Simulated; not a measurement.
# Ag2Cd4Ga2S8, PBE: a self-consistent calculation at fixed positions

Program: an electronic-structure code (development build), plane waves with its own PAW datasets. The cell is disordered. It was generated, and needn't be a real material.

## Input

Lengths are in Å, energies in eV and positions fractional. Keys for the starting density, mixing and convergence are left out.

```yaml
crystal:
  lattice:
    - [7.87328, -1.102821, 0.503775]
    - [-1.539773, 7.78776, 0.552141]
    - [-0.406618, -1.007373, 6.711648]
  atoms:
    - { symbol: Ag, position: [0.26698, 0.124149, 0.21971] }
    - { symbol: Ag, position: [0.194957, 0.637862, 0.536371] }
    - { symbol: Cd, position: [0.071539, 0.412833, 0.113787] }
    - { symbol: Cd, position: [0.708594, 0.522041, 0.125654] }
    - { symbol: Cd, position: [0.831386, 0.370446, 0.712511] }
    - { symbol: Cd, position: [0.477171, 0.425657, 0.558002] }
    - { symbol: Ga, position: [0.861476, 0.750538, 0.515136] }
    - { symbol: Ga, position: [0.112398, 0.185504, 0.706561] }
    - { symbol: S, position: [0.60746, 0.133428, 0.013881] }
    - { symbol: S, position: [0.346635, 0.997192, 0.741654] }
    - { symbol: S, position: [0.548067, 0.762037, 0.347151] }
    - { symbol: S, position: [0.670734, 0.975852, 0.666812] }
    - { symbol: S, position: [0.869332, 0.982922, 0.981202] }
    - { symbol: S, position: [0.898316, 0.087301, 0.365544] }
    - { symbol: S, position: [0.3607, 0.807231, 0.049338] }
    - { symbol: S, position: [0.029984, 0.734532, 0.908376] }
kpoints:
  mp_grid: { grid: [3, 3, 3], shift: [0.5, 0.5, 0.5] }
magnetization:
  spin_polarized: false
scf:
  occupations: { method: fermi_dirac }
  lower_state_search: "off"
hamiltonian:
  pseudopotentials: { kind: paw }
  xc: pbe
basis:
  ecutwfc: 420
```

## Result

- Free energy: -62974.1811 eV per cell, -3935.8863 eV per atom (its zero depends on the PAW datasets)
- Energy extrapolated to zero smearing: -62974.0375 eV per cell
- Valence electrons: 192
- k-points at the start of the run: 14
- Spin: not polarised

Electrons near each atom are the smooth valence density's integral over a sphere (radii in Å: Ag 1.40, Cd 1.40, Ga 1.40, S 1.32). The spheres may overlap, only waves up to 11 Å⁻¹ are summed, and the values aren't ionic charges.

| Atom | Electrons |
|---|---|
| Ag 1 | 17.76 |
| Ag 2 | 17.80 |
| Cd 3 | 18.52 |
| Cd 4 | 18.52 |
| Cd 5 | 18.56 |
| Cd 6 | 18.56 |
| Ga 7 | 11.60 |
| Ga 8 | 11.61 |
| S 9 | 4.98 |
| S 10 | 5.00 |
| S 11 | 5.03 |
| S 12 | 5.00 |
| S 13 | 4.97 |
| S 14 | 5.01 |
| S 15 | 4.94 |
| S 16 | 5.01 |

Long-wave Fourier components of the smooth valence density, as the integral over the cell of the density times exp(-iG·r), in electrons:

| h k l | d, Å | Re | Im |
|---|---|---|---|
| 1 0 0 | 7.541 | 18.6 | -2.31 |
| 0 1 0 | 7.519 | -32.1 | -16.7 |
| 0 0 1 | 6.785 | -13.2 | 1.58 |
| 1 -1 0 | 6.464 | 1.97 | -11.9 |
| 0 1 -1 | 5.196 | 3.51 | -13.9 |
| 1 0 1 | 5.051 | -1.31 | 15.1 |
| 1 0 -1 | 5.036 | 19.4 | 0.63 |
| 0 1 1 | 4.892 | 13.6 | -14.0 |
| 1 -1 1 | 4.813 | -19.1 | -19.6 |
| 1 1 0 | 4.632 | -9.34 | -19.6 |
| 1 -1 -1 | 4.557 | -9.57 | 12.6 |
| 2 -1 0 | 3.912 | -2.95 | 20.3 |
| 1 -2 0 | 3.903 | 12.8 | 15.9 |
| 1 1 -1 | 3.890 | -11.6 | -49.2 |

This state isn't known to be the ground state.
